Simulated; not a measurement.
# Tl3Pt3Au4Be, a composed functional: a self-consistent calculation at fixed positions

Program: an electronic-structure code (development build), plane waves with its own PAW datasets. The cell is a stack of two films. It was generated, and needn't be a real material.

## Input

Lengths are in Å, energies in eV and positions fractional. Keys for the starting density, mixing and convergence are left out.

```yaml
crystal:
  lattice:
    - [5.327996, -0.040057, -0.009188]
    - [2.269012, -4.325093, 0.000902]
    - [-0.016909, -0.010849, 9.882694]
  atoms:
    - { symbol: Tl, position: [0.263169, 0.806475, 0.4631] }
    - { symbol: Tl, position: [0.75463, 0.797364, 0.457521] }
    - { symbol: Tl, position: [0.275074, 0.256546, 0.453415] }
    - { symbol: Pt, position: [0.752965, 0.293692, 0.450695] }
    - { symbol: Pt, position: [0.098631, 0.631503, 0.155223] }
    - { symbol: Pt, position: [0.434658, 0.965412, 0.145745] }
    - { symbol: Au, position: [0.063742, 0.861828, 0.654152] }
    - { symbol: Au, position: [0.647201, 0.569729, 0.721433] }
    - { symbol: Au, position: [0.453505, 0.670887, 0.928471] }
    - { symbol: Au, position: [0.846767, 0.989051, 0.862649] }
    - { symbol: Be, position: [0.254463, 0.268591, 0.791318] }
kpoints:
  mp_grid: { grid: [4, 4, 2], shift: [0.5, 0.0, 0.5] }
magnetization:
  spin_polarized: false
scf:
  occupations: { method: fermi_dirac, width: 0.038 }
  lower_state_search: "off"
hamiltonian:
  pseudopotentials: { kind: paw }
  xc: { exchange: { slater: 0.29, b88: 0.71 }, correlation: lda }
basis:
  ecutwfc: 420
```

## Result

- Free energy: -124698.3261 eV per cell, -11336.2115 eV per atom (its zero depends on the PAW datasets)
- Energy extrapolated to zero smearing: -124698.3101 eV per cell
- Valence electrons: 171
- k-points at the start of the run: 16
- Spin: not polarised

Electrons near each atom are the smooth valence density's integral over a sphere (radii in Å: Tl 1.40, Pt 1.40, Au 1.40, Be 1.31). The spheres may overlap, only waves up to 11 Å⁻¹ are summed, and the values aren't ionic charges.

| Atom | Electrons |
|---|---|
| Tl 1 | 12.62 |
| Tl 2 | 12.07 |
| Tl 3 | 12.06 |
| Pt 4 | 17.50 |
| Pt 5 | 16.61 |
| Pt 6 | 16.71 |
| Au 7 | 18.68 |
| Au 8 | 18.14 |
| Au 9 | 18.11 |
| Au 10 | 17.95 |
| Be 11 | 1.13 |

Long-wave Fourier components of the smooth valence density, as its integral over the cell times exp(-iG·r), in electrons:

| h k l | d, Å | Re | Im |
|---|---|---|---|
| 0 0 1 | 9.883 | -16.2 | 13.5 |
| 0 0 2 | 4.941 | 14.6 | 3.72 |
| 1 0 0 | 4.699 | -4.34 | 4.27 |
| 1 1 0 | 4.360 | 24.6 | -2.98 |
| 0 1 0 | 4.308 | 9.67 | 38.8 |
| 1 0 -1 | 4.251 | 9.30 | -11.2 |
| 1 0 1 | 4.237 | -35.5 | -3.54 |
| 1 1 -1 | 3.991 | -12.6 | -28.1 |
| 1 1 1 | 3.987 | 2.04 | 34.9 |
| 0 1 1 | 3.952 | -10.9 | 15.9 |
| 0 1 -1 | 3.946 | 13.6 | 16.6 |
| 1 0 -2 | 3.412 | 15.1 | 5.70 |
| 1 0 2 | 3.398 | -30.6 | -14.3 |
| 0 0 3 | 3.294 | -35.0 | -21.9 |

This state isn't known to be the ground state.
